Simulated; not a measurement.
# Ni4Sb4Se4, r2SCAN with spin-orbit coupling: a self-consistent calculation at fixed positions

Program: an electronic-structure code (development build), plane waves with its own PAW datasets. The cell matches entry 9012261 of the Crystallography Open Database, at 1.004 times its volume per atom.

## Input

Lengths are in Å, energies in eV and positions fractional. Keys for the starting density, mixing and convergence are left out.

```yaml
crystal:
  lattice:
    - [6.094765, 0.0, 0.0]
    - [0.0, 6.094765, 0.0]
    - [0.0, 0.0, 6.094765]
  atoms:
    - { symbol: Ni, position: [0.9871, 0.9871, 0.9871] }
    - { symbol: Ni, position: [0.5129, 0.0129, 0.4871] }
    - { symbol: Ni, position: [0.4871, 0.5129, 0.0129] }
    - { symbol: Ni, position: [0.0129, 0.4871, 0.5129] }
    - { symbol: Sb, position: [0.6278, 0.6278, 0.6278] }
    - { symbol: Sb, position: [0.8722, 0.3722, 0.1278] }
    - { symbol: Sb, position: [0.1278, 0.8722, 0.3722] }
    - { symbol: Sb, position: [0.3722, 0.1278, 0.8722] }
    - { symbol: Se, position: [0.3784, 0.3784, 0.3784] }
    - { symbol: Se, position: [0.1216, 0.6216, 0.8784] }
    - { symbol: Se, position: [0.8784, 0.1216, 0.6216] }
    - { symbol: Se, position: [0.6216, 0.8784, 0.1216] }
kpoints:
  mp_grid: { grid: [3, 3, 3], shift: [0.0, 0.0, 0.0] }
magnetization:
  noncollinear: true
  spin_orbit: true
scf:
  occupations: { method: fermi_dirac }
hamiltonian:
  pseudopotentials: { kind: paw_fr }
  xc: r2scan
basis:
  ecutwfc: 500
```

## Result

- Free energy: -71231.3456 eV per cell, -5935.9455 eV per atom (its zero depends on the PAW datasets)
- Energy extrapolated to zero smearing: -71231.2365 eV per cell
- Valence electrons: 196
- k-points at the start of the run: 4
- Spin: spinor wavefunctions, with every site's spin moment under 0.01 μB

Electrons near each atom are the smooth valence density's integral over a sphere (radii in Å: Ni 1.38, Sb 1.40, Se 1.40). The spheres may overlap, only waves up to 11 Å⁻¹ are summed, and the values aren't ionic charges.

| Atom | Electrons |
|---|---|
| Ni 1 | 17.80 |
| Ni 2 | 17.80 |
| Ni 3 | 17.80 |
| Ni 4 | 17.80 |
| Sb 5 | 13.14 |
| Sb 6 | 13.14 |
| Sb 7 | 13.14 |
| Sb 8 | 13.14 |
| Se 9 | 15.15 |
| Se 10 | 15.15 |
| Se 11 | 15.15 |
| Se 12 | 15.15 |

Long-wave Fourier components of the smooth valence density, as its integral over the cell times exp(-iG·r), in electrons:

| h k l | d, Å | Re | Im |
|---|---|---|---|
| 0 1 1 | 4.310 | 0.00 | 8.56 |
| 0 1 -1 | 4.310 | 0.00 | 8.56 |
| 1 0 1 | 4.310 | 0.00 | 8.56 |
| 1 0 -1 | 4.310 | 0.00 | -8.56 |
| 1 1 0 | 4.310 | 0.00 | 8.56 |
| 1 -1 0 | 4.310 | 0.00 | 8.56 |
| 1 1 1 | 3.519 | 26.6 | 0.94 |
| 1 1 -1 | 3.519 | 26.6 | -0.94 |
| 1 -1 1 | 3.519 | 26.6 | -0.94 |
| 1 -1 -1 | 3.519 | 26.6 | 0.94 |
| 0 0 2 | 3.047 | 54.9 | 0.00 |
| 0 2 0 | 3.047 | 54.9 | 0.00 |
| 2 0 0 | 3.047 | 54.9 | 0.00 |
| 0 1 2 | 2.726 | 0.00 | 1.34 |

This state isn't known to be the ground state.
